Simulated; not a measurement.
# TmAs2Cu4, PBE: a self-consistent calculation at fixed positions

Program: an electronic-structure code (development build), plane waves with its own PAW datasets. The cell is a known structure type with other elements put in, at an estimated volume. It was generated, and needn't be a real material.

## Input

Lengths are in Å, energies in eV and positions fractional. Keys for the starting density, mixing and convergence are left out.

```yaml
crystal:
  lattice:
    - [2.079281, 3.601416, 0.0]
    - [-2.079281, 3.601416, 0.0]
    - [0.0, -2.400944, 7.73468]
  atoms:
    - { symbol: Tm, position: [0.0, 0.0, 0.0] }
    - { symbol: As, position: [0.2474, 0.2474, 0.7422] }
    - { symbol: As, position: [0.7526, 0.7526, 0.2578] }
    - { symbol: Cu, position: [0.1434, 0.1434, 0.4302] }
    - { symbol: Cu, position: [0.8566, 0.8566, 0.5698] }
    - { symbol: Cu, position: [0.4385, 0.4385, 0.3155] }
    - { symbol: Cu, position: [0.5615, 0.5615, 0.6845] }
kpoints:
  mp_grid: { grid: [5, 5, 3], shift: [0.0, 0.0, 0.0] }
magnetization:
  spin_polarized: false
scf:
  occupations: { method: fermi_dirac }
  lower_state_search: "off"
hamiltonian:
  pseudopotentials: { kind: paw }
  xc: pbe
basis:
  ecutwfc: 420
```

## Result

- Free energy: -49126.7810 eV per cell, -7018.1116 eV per atom (its zero depends on the PAW datasets)
- Energy extrapolated to zero smearing: -49126.5833 eV per cell
- Valence electrons: 129
- k-points at the start of the run: 24
- Spin: not polarised

Electrons near each atom are the smooth valence density's integral over a sphere (radii in Å: Tm 1.40, As 1.40, Cu 1.40). The spheres may overlap, only waves up to 11 Å⁻¹ are summed, and the values aren't ionic charges.

| Atom | Electrons |
|---|---|
| Tm 1 | 20.78 |
| As 2 | 14.33 |
| As 3 | 14.33 |
| Cu 4 | 18.78 |
| Cu 5 | 18.78 |
| Cu 6 | 18.76 |
| Cu 7 | 18.76 |

Long-wave Fourier components of the smooth valence density, as its integral over the cell times exp(-iG·r), in electrons:

| h k l | d, Å | Re | Im |
|---|---|---|---|
| 0 0 1 | 7.735 | -27.4 | 0.00 |
| 0 0 2 | 3.867 | -6.53 | 0.00 |
| 0 1 0 | 3.559 | 8.03 | 0.00 |
| 1 0 0 | 3.559 | 8.03 | 0.00 |
| 1 1 -1 | 3.559 | 8.03 | 0.00 |
| 1 0 -1 | 3.439 | 10.1 | 0.00 |
| 0 1 -1 | 3.439 | 10.1 | 0.00 |
| 1 1 0 | 3.439 | 10.1 | 0.00 |
| 0 1 1 | 3.060 | 10.7 | 0.00 |
| 1 0 1 | 3.060 | 10.7 | 0.00 |
| 1 1 -2 | 3.060 | 10.7 | 0.00 |
| 0 1 -2 | 2.845 | 21.1 | 0.00 |
| 1 0 -2 | 2.845 | 21.1 | 0.00 |
| 1 1 1 | 2.845 | 21.1 | 0.00 |

This state isn't known to be the ground state.
